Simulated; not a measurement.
# Cu2Ag2Se2, PBE with spin-orbit coupling: a self-consistent calculation at fixed positions

Program: an electronic-structure code (development build), plane waves with its own PAW datasets. The cell is strained, with displaced atoms. It was generated, and needn't be a real material.

## Input

Lengths are in Å, energies in eV and positions fractional. Keys for the starting density, mixing and convergence are left out.

```yaml
crystal:
  lattice:
    - [4.169971, -0.004974, 0.012964]
    - [-0.004932, 4.146452, 0.022564]
    - [0.019927, 0.034983, 6.357323]
  atoms:
    - { symbol: Cu, position: [0.263848, 0.738725, 0.097112], spin: 1, spin_axis: [0.00313, 0.0055, 0.99998] }
    - { symbol: Cu, position: [0.724756, 0.248948, 0.909891], spin: 1, spin_axis: [0.00313, 0.0055, 0.99998] }
    - { symbol: Ag, position: [0.243961, 0.280116, 0.435072] }
    - { symbol: Ag, position: [0.750466, 0.739982, 0.560834] }
    - { symbol: Se, position: [0.253393, 0.237693, 0.872669] }
    - { symbol: Se, position: [0.753203, 0.762587, 0.134648] }
kpoints:
  mp_grid: { grid: [4, 4, 3], shift: [0.5, 0.5, 0.0] }
magnetization:
  noncollinear: true
  spin_orbit: true
scf:
  occupations: { method: fermi_dirac }
hamiltonian:
  pseudopotentials: { kind: paw_fr }
  xc: pbe
basis:
  ecutwfc: 420
```

## Result

- Free energy: -39372.2981 eV per cell, -6562.0497 eV per atom (its zero depends on the PAW datasets)
- Energy extrapolated to zero smearing: -39372.2644 eV per cell
- Valence electrons: 108
- k-points at the start of the run: 48
- Spin: spinor wavefunctions, with every site's spin moment under 0.01 μB

Electrons near each atom are the smooth valence density's integral over a sphere (radii in Å: Cu 1.40, Ag 1.40, Se 1.40). The spheres may overlap, only waves up to 11 Å⁻¹ are summed, and the values aren't ionic charges.

| Atom | Electrons |
|---|---|
| Cu 1 | 19.26 |
| Cu 2 | 19.30 |
| Ag 3 | 17.87 |
| Ag 4 | 17.87 |
| Se 5 | 15.64 |
| Se 6 | 15.58 |

Long-wave Fourier components of the smooth valence density, as the integral over the cell of the density times exp(-iG·r), in electrons:

| h k l | d, Å | Re | Im |
|---|---|---|---|
| 0 0 1 | 6.357 | 17.5 | -1.51 |
| 1 0 0 | 4.170 | -3.40 | -0.14 |
| 0 1 0 | 4.146 | -2.85 | 0.19 |
| 1 0 1 | 3.497 | -14.0 | -1.39 |
| 0 1 1 | 3.490 | 27.6 | 0.20 |
| 1 0 -1 | 3.477 | 6.52 | 0.81 |
| 0 1 -1 | 3.456 | -20.2 | -2.49 |
| 0 0 2 | 3.179 | 28.2 | 0.06 |
| 1 -1 0 | 2.944 | 17.4 | 1.64 |
| 1 1 0 | 2.937 | -17.4 | 3.75 |
| 1 1 1 | 2.678 | 31.0 | 0.97 |
| 1 -1 -1 | 2.675 | -34.8 | -1.96 |
| 1 -1 1 | 2.668 | -25.1 | -1.98 |
| 1 1 -1 | 2.654 | 29.4 | 1.14 |

This state isn't known to be the ground state.
